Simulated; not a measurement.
# O7As2Mg2, LDA with spin-orbit coupling: a self-consistent calculation at fixed positions

Program: an electronic-structure code (development build), plane waves with its own PAW datasets. The cell is strained, with displaced atoms. It was generated, and needn't be a real material.

## Input

Lengths are in Å, energies in eV and positions fractional. Keys for the starting density, mixing and convergence are left out.

```yaml
crystal:
  lattice:
    - [3.279833, 4.150208, 0.044256]
    - [3.349755, -4.204324, 0.089944]
    - [1.055809, 0.015436, -4.537724]
  atoms:
    - { symbol: O, position: [0.395823, 0.072923, 0.298491] }
    - { symbol: O, position: [0.912729, 0.573084, 0.740724] }
    - { symbol: O, position: [0.614238, 0.901896, 0.7548] }
    - { symbol: O, position: [0.063289, 0.449302, 0.278584] }
    - { symbol: As, position: [0.259979, 0.234986, 0.067857] }
    - { symbol: As, position: [0.782948, 0.761467, 0.874063] }
    - { symbol: O, position: [0.410534, 0.41775, 0.752115] }
    - { symbol: O, position: [0.653743, 0.604511, 0.225562] }
    - { symbol: O, position: [0.980956, 0.983263, 0.038995] }
    - { symbol: Mg, position: [0.282462, 0.690775, 0.465119] }
    - { symbol: Mg, position: [0.683282, 0.281061, 0.496025] }
kpoints:
  mp_grid: { grid: [4, 4, 4], shift: [0.5, 0.5, 0.0] }
magnetization:
  noncollinear: true
  spin_orbit: true
scf:
  occupations: { method: gaussian, width: 0.0281 }
hamiltonian:
  pseudopotentials: { kind: paw_fr }
  xc: lda
basis:
  ecutwfc: 420
```

## Result

- Free energy: -17236.0709 eV per cell, -1566.9155 eV per atom (its zero depends on the PAW datasets)
- Energy extrapolated to zero smearing: -17236.0709 eV per cell
- Valence electrons: 92
- k-points at the start of the run: 32
- Spin: spinor wavefunctions, with every site's spin moment under 0.01 μB

Electrons near each atom are the smooth valence density's integral over a sphere (radii in Å: O 0.95, As 1.40, Mg 1.40). The spheres may overlap, only waves up to 11 Å⁻¹ are summed, and the values aren't ionic charges.

| Atom | Electrons |
|---|---|
| O 1 | 5.84 |
| O 2 | 6.06 |
| O 3 | 6.24 |
| O 4 | 5.63 |
| As 5 | 16.14 |
| As 6 | 18.86 |
| O 7 | 5.82 |
| O 8 | 5.79 |
| O 9 | 5.83 |
| Mg 10 | 9.53 |
| Mg 11 | 9.49 |

Long-wave Fourier components of the smooth valence density, as the integral over the cell of the density times exp(-iG·r), in electrons:

| h k l | d, Å | Re | Im |
|---|---|---|---|
| 0 1 0 | 5.170 | -7.31 | 2.34 |
| 1 0 0 | 5.078 | -4.43 | 2.54 |
| 0 0 1 | 4.558 | 6.48 | 0.47 |
| 1 -1 0 | 4.177 | 14.8 | -5.43 |
| 0 1 1 | 3.724 | -4.29 | -0.59 |
| 1 0 1 | 3.717 | -7.53 | -0.22 |
| 1 1 0 | 3.243 | -18.1 | 5.34 |
| 0 1 -1 | 3.178 | 22.1 | 0.94 |
| 1 0 -1 | 3.139 | 25.3 | 0.82 |
| 1 -1 1 | 3.095 | 32.0 | 4.23 |
| 1 -1 -1 | 3.063 | 35.9 | -6.41 |
| 1 1 1 | 2.946 | -32.8 | -4.06 |
| 0 2 0 | 2.585 | -12.0 | -2.15 |
| 1 -2 0 | 2.576 | 12.4 | -0.49 |

This state isn't known to be the ground state.
